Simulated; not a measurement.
# Zn2Se2N4H8, a composed functional: a self-consistent calculation at fixed positions

Program: an electronic-structure code (development build), plane waves with its own PAW datasets. The cell is a known structure type with other elements put in, at an estimated volume. It was generated, and needn't be a real material.

## Input

Lengths are in Å, energies in eV and positions fractional. Keys for the starting density, mixing and convergence are left out.

```yaml
crystal:
  lattice:
    - [4.122277, 0.0, 0.0]
    - [0.0, 6.742269, 0.0]
    - [-1.106567, 0.0, 7.043878]
  atoms:
    - { symbol: Zn, position: [0.7668, 0.9555, 0.5505] }
    - { symbol: Zn, position: [0.2332, 0.4555, 0.4495] }
    - { symbol: Se, position: [0.78305, 0.3284, 0.62736] }
    - { symbol: Se, position: [0.21695, 0.8284, 0.37264] }
    - { symbol: "N", position: [0.831, 0.836, 0.8168] }
    - { symbol: "N", position: [0.169, 0.336, 0.1832] }
    - { symbol: H, position: [0.812, 0.689093, 0.805491] }
    - { symbol: H, position: [0.188, 0.189093, 0.194509] }
    - { symbol: H, position: [0.057964, 0.866337, 0.880531] }
    - { symbol: H, position: [0.942036, 0.366337, 0.119469] }
    - { symbol: "N", position: [0.606, 0.904, 0.9323] }
    - { symbol: "N", position: [0.394, 0.404, 0.0677] }
    - { symbol: H, position: [0.602, 0.0404, 0.9186] }
    - { symbol: H, position: [0.398, 0.5404, 0.0814] }
    - { symbol: H, position: [0.7532, 0.8815, 0.0581] }
    - { symbol: H, position: [0.2468, 0.3815, 0.9419] }
kpoints:
  mp_grid: { grid: [5, 3, 3], shift: [0.0, 0.0, 0.5] }
magnetization:
  spin_polarized: false
scf:
  occupations: { method: fermi_dirac }
  lower_state_search: "off"
hamiltonian:
  pseudopotentials: { kind: paw }
  xc: { exchange: b88, correlation: none }
basis:
  ecutwfc: 420
```

## Result

- Free energy: -19085.1747 eV per cell, -1192.8234 eV per atom (its zero depends on the PAW datasets)
- Energy extrapolated to zero smearing: -19085.1747 eV per cell
- Valence electrons: 84
- k-points at the start of the run: 16
- Spin: not polarised

Electrons near each atom are the smooth valence density's integral over a sphere (radii in Å: Zn 1.40, Se 1.40, N 1.02, H 0.66). The spheres may overlap, only waves up to 11 Å⁻¹ are summed, and the values aren't ionic charges.

| Atom | Electrons |
|---|---|
| Zn 1 | 11.28 |
| Zn 2 | 11.28 |
| Se 3 | 15.06 |
| Se 4 | 15.06 |
| N 5 | 5.64 |
| N 6 | 5.64 |
| H 7 | 1.01 |
| H 8 | 1.01 |
| H 9 | 1.02 |
| H 10 | 1.02 |
| N 11 | 5.64 |
| N 12 | 5.64 |
| H 13 | 1.18 |
| H 14 | 1.18 |
| H 15 | 0.99 |
| H 16 | 0.99 |

Long-wave Fourier components of the smooth valence density, as its integral over the cell times exp(-iG·r), in electrons:

| h k l | d, Å | Re | Im |
|---|---|---|---|
| 0 0 1 | 7.044 | -24.4 | 0.00 |
| 0 1 1 | 4.871 | 5.29 | 4.25 |
| 0 1 -1 | 4.871 | -5.29 | -4.25 |
| 1 0 0 | 4.072 | 5.54 | 0.00 |
| 1 0 -1 | 3.790 | 22.7 | 0.00 |
| 0 0 2 | 3.522 | 14.7 | 0.00 |
| 1 1 0 | 3.486 | 6.16 | 14.3 |
| 1 -1 0 | 3.486 | -6.16 | 14.3 |
| 0 2 0 | 3.371 | 1.38 | 43.6 |
| 1 0 1 | 3.310 | -38.9 | 0.00 |
| 1 1 -1 | 3.304 | -14.7 | -1.39 |
| 1 -1 -1 | 3.304 | 14.7 | -1.39 |
| 0 1 2 | 3.122 | -25.1 | 8.63 |
| 0 1 -2 | 3.122 | 25.1 | -8.63 |

This state isn't known to be the ground state.
